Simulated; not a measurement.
# Ca2Cr2F8, a composed functional: a self-consistent calculation at fixed positions

Program: an electronic-structure code (development build), plane waves with its own PAW datasets. The cell is a known structure type with other elements put in, at an estimated volume. It was generated, and needn't be a real material.

## Input

Lengths are in Å, energies in eV and positions fractional. Keys for the starting density, mixing and convergence are left out.

```yaml
crystal:
  lattice:
    - [-3.873699, 3.873699, 3.387483]
    - [3.873699, -3.873699, 3.387483]
    - [3.873699, 3.873699, -3.387483]
  atoms:
    - { symbol: Ca, position: [0.0, 0.0, 0.0] }
    - { symbol: Ca, position: [0.75, 0.25, 0.5] }
    - { symbol: Cr, position: [0.5, 0.5, 0.0] }
    - { symbol: Cr, position: [0.25, 0.75, 0.5] }
    - { symbol: F, position: [0.51, 0.34, 0.17] }
    - { symbol: F, position: [0.09, 0.42, 0.33] }
    - { symbol: F, position: [0.17, 0.34, 0.83] }
    - { symbol: F, position: [0.09, 0.76, 0.67] }
    - { symbol: F, position: [0.24, 0.91, 0.33] }
    - { symbol: F, position: [0.66, 0.49, 0.83] }
    - { symbol: F, position: [0.58, 0.91, 0.67] }
    - { symbol: F, position: [0.66, 0.83, 0.17] }
kpoints:
  mp_grid: { grid: [4, 4, 4], shift: [0.5, 0.5, 0.5] }
magnetization:
  spin_polarized: false
scf:
  occupations: { method: fermi_dirac, width: 0.082 }
  lower_state_search: "off"
hamiltonian:
  pseudopotentials: { kind: paw }
  xc:
    exchange: { pbe: { weight: 1.0, kappa: 0.476, mu: 0.1019 } }
    correlation: lda
basis:
  ecutwfc: 420
```

## Result

- Free energy: -16775.4323 eV per cell, -1397.9527 eV per atom (its zero depends on the PAW datasets)
- Energy extrapolated to zero smearing: -16775.3103 eV per cell
- Valence electrons: 104
- k-points at the start of the run: 11
- Spin: not polarised

Electrons near each atom are the smooth valence density's integral over a sphere (radii in Å: Ca 1.40, Cr 1.40, F 0.96). The spheres may overlap, only waves up to 11 Å⁻¹ are summed, and the values aren't ionic charges.

| Atom | Electrons |
|---|---|
| Ca 1 | 8.26 |
| Ca 2 | 8.26 |
| Cr 3 | 16.18 |
| Cr 4 | 16.18 |
| F 5 | 6.79 |
| F 6 | 6.79 |
| F 7 | 6.79 |
| F 8 | 6.79 |
| F 9 | 6.79 |
| F 10 | 6.79 |
| F 11 | 6.79 |
| F 12 | 6.79 |

Long-wave Fourier components of the smooth valence density, as its integral over the cell times exp(-iG·r), in electrons:

| h k l | d, Å | Re | Im |
|---|---|---|---|
| 0 1 0 | 5.100 | -8.82 | 8.82 |
| 0 1 -1 | 5.100 | -8.82 | -8.82 |
| 1 0 0 | 5.100 | -8.82 | -8.82 |
| 1 0 -1 | 5.100 | -8.82 | 8.82 |
| 1 -1 -1 | 3.874 | 45.8 | 0.00 |
| 1 -1 1 | 3.874 | 45.8 | 0.00 |
| 0 1 1 | 3.085 | -13.1 | -13.1 |
| 1 -2 0 | 3.085 | -13.1 | 13.1 |
| 1 -2 1 | 3.085 | -13.1 | -13.1 |
| 2 -1 0 | 3.085 | -13.1 | 13.1 |
| 2 -1 -1 | 3.085 | -13.1 | -13.1 |
| 0 1 -2 | 3.085 | -13.1 | 13.1 |
| 1 0 1 | 3.085 | -13.1 | 13.1 |
| 1 0 -2 | 3.085 | -13.1 | -13.1 |

This state isn't known to be the ground state.
